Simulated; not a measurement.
# TlPd3, PBE: a self-consistent calculation at fixed positions

Program: an electronic-structure code (development build), plane waves with its own PAW datasets. The cell matches entry 1522856 of the Crystallography Open Database, at 1.021 times its volume per atom.

## Input

Lengths are in Å, energies in eV and positions fractional. Keys for the starting density, mixing and convergence are left out.

```yaml
crystal:
  lattice:
    - [0.0, 4.174714, 0.0]
    - [4.174714, 0.0, 0.0]
    - [2.087357, 2.087357, -3.774461]
  atoms:
    - { symbol: Tl, position: [0.0, 0.0, 0.0] }
    - { symbol: Pd, position: [0.75, 0.25, 0.5] }
    - { symbol: Pd, position: [0.25, 0.75, 0.5] }
    - { symbol: Pd, position: [0.5, 0.5, 0.0] }
kpoints:
  mp_grid: { grid: [5, 5, 5], shift: [0.0, 0.0, 0.5] }
magnetization:
  spin_polarized: false
scf:
  occupations: { method: fermi_dirac }
  lower_state_search: "off"
hamiltonian:
  pseudopotentials: { kind: paw }
  xc: pbe
basis:
  ecutwfc: 420
```

## Result

- Free energy: -32363.4954 eV per cell, -8090.8739 eV per atom (its zero depends on the PAW datasets)
- Energy extrapolated to zero smearing: -32363.4692 eV per cell
- Valence electrons: 67
- k-points at the start of the run: 18
- Spin: not polarised

Electrons near each atom are the smooth valence density's integral over a sphere (radii in Å: Tl 1.40, Pd 1.40). The spheres may overlap, only waves up to 11 Å⁻¹ are summed, and the values aren't ionic charges.

| Atom | Electrons |
|---|---|
| Tl 1 | 11.46 |
| Pd 2 | 17.32 |
| Pd 3 | 17.32 |
| Pd 4 | 17.31 |

Long-wave Fourier components of the smooth valence density, as its integral over the cell times exp(-iG·r), in electrons:

| h k l | d, Å | Re | Im |
|---|---|---|---|
| 0 0 1 | 3.775 | -5.07 | 0.00 |
| 0 1 0 | 3.653 | -5.05 | 0.00 |
| 0 1 1 | 3.653 | -5.05 | 0.00 |
| 1 0 0 | 3.653 | -5.05 | 0.00 |
| 1 0 1 | 3.653 | -5.05 | 0.00 |
| 1 1 1 | 2.952 | -4.72 | 0.00 |
| 1 -1 0 | 2.952 | -4.72 | 0.00 |
| 1 1 0 | 2.325 | 32.1 | 0.00 |
| 1 1 2 | 2.325 | 32.1 | 0.00 |
| 1 -1 1 | 2.325 | 32.1 | 0.00 |
| 1 -1 -1 | 2.325 | 32.1 | 0.00 |
| 0 1 2 | 2.155 | -3.90 | 0.00 |
| 0 1 -1 | 2.155 | -3.90 | 0.00 |
| 1 0 2 | 2.155 | -3.90 | 0.00 |

This state isn't known to be the ground state.
